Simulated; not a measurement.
# Rb3AuO, a composed functional: a self-consistent calculation at fixed positions

Program: an electronic-structure code (development build), plane waves with its own PAW datasets. The cell is strained, with displaced atoms. It was generated, and needn't be a real material.

## Input

Lengths are in Å, energies in eV and positions fractional. Keys for the starting density, mixing and convergence are left out.

```yaml
crystal:
  lattice:
    - [5.493227, -0.02192, 0.024689]
    - [-0.02192, 5.538089, -0.012383]
    - [0.024689, -0.012383, 5.477537]
  atoms:
    - { symbol: Rb, position: [0.415018, 0.474442, 0.007725] }
    - { symbol: Rb, position: [0.973083, 0.449576, 0.48103] }
    - { symbol: Rb, position: [0.45466, 0.025945, 0.512525] }
    - { symbol: Au, position: [0.041749, 0.979923, 0.969178] }
    - { symbol: O, position: [0.483067, 0.489298, 0.496976] }
kpoints:
  mp_grid: { grid: [2, 2, 2], shift: [0, 0, 0] }
magnetization:
  spin_polarized: false
scf:
  occupations: { method: fermi_dirac, width: 0.0572 }
hamiltonian:
  pseudopotentials: { kind: paw }
  xc:
    exchange: pbe
    correlation: pbe
    exx: [{ coeff: 0.183, omega: 0.923 }, { coeff: 0.112 }]
basis:
  ecutwfc: 420
```

## Result

The hybrid ran on the mesh above. Its free energy and density were then corrected to a 4×3×4 mesh, by adding the change that a PBE run showed between the two meshes.

- Free energy: -23524.5781 eV per cell, -4704.9156 eV per atom (its zero depends on the PAW datasets)
- Valence electrons: 52
- k-points at the start of the run: 8
- Spin: not polarised

Electrons near each atom are the smooth valence density's integral over a sphere (radii in Å: Rb 1.40, Au 1.40, O 0.95). The spheres may overlap, only waves up to 11 Å⁻¹ are summed, and the values aren't ionic charges.

| Atom | Electrons |
|---|---|
| Rb 1 | 7.50 |
| Rb 2 | 7.49 |
| Rb 3 | 7.51 |
| Au 4 | 17.80 |
| O 5 | 5.56 |

Long-wave Fourier components of the smooth valence density, as the integral over the cell of the density times exp(-iG·r), in electrons:

| h k l | d, Å | Re | Im |
|---|---|---|---|
| 0 1 0 | 5.538 | 3.81 | -2.65 |
| 1 0 0 | 5.493 | 4.15 | -9.22 |
| 0 0 1 | 5.477 | 3.32 | 2.46 |
| 1 -1 0 | 3.915 | 13.5 | -4.73 |
| 0 1 -1 | 3.903 | 14.3 | -0.34 |
| 1 0 1 | 3.896 | 15.0 | -3.32 |
| 0 1 1 | 3.886 | 13.2 | 7.93 |
| 1 1 0 | 3.885 | 13.4 | -0.77 |
| 1 0 -1 | 3.861 | 13.3 | -7.11 |
| 1 -1 1 | 3.200 | 20.5 | 0.24 |
| 1 1 1 | 3.173 | 19.4 | 5.26 |
| 1 -1 -1 | 3.171 | 17.8 | -4.03 |
| 1 1 -1 | 3.164 | 18.8 | 0.78 |
| 0 2 0 | 2.769 | 24.9 | 5.55 |

This state isn't known to be the ground state.
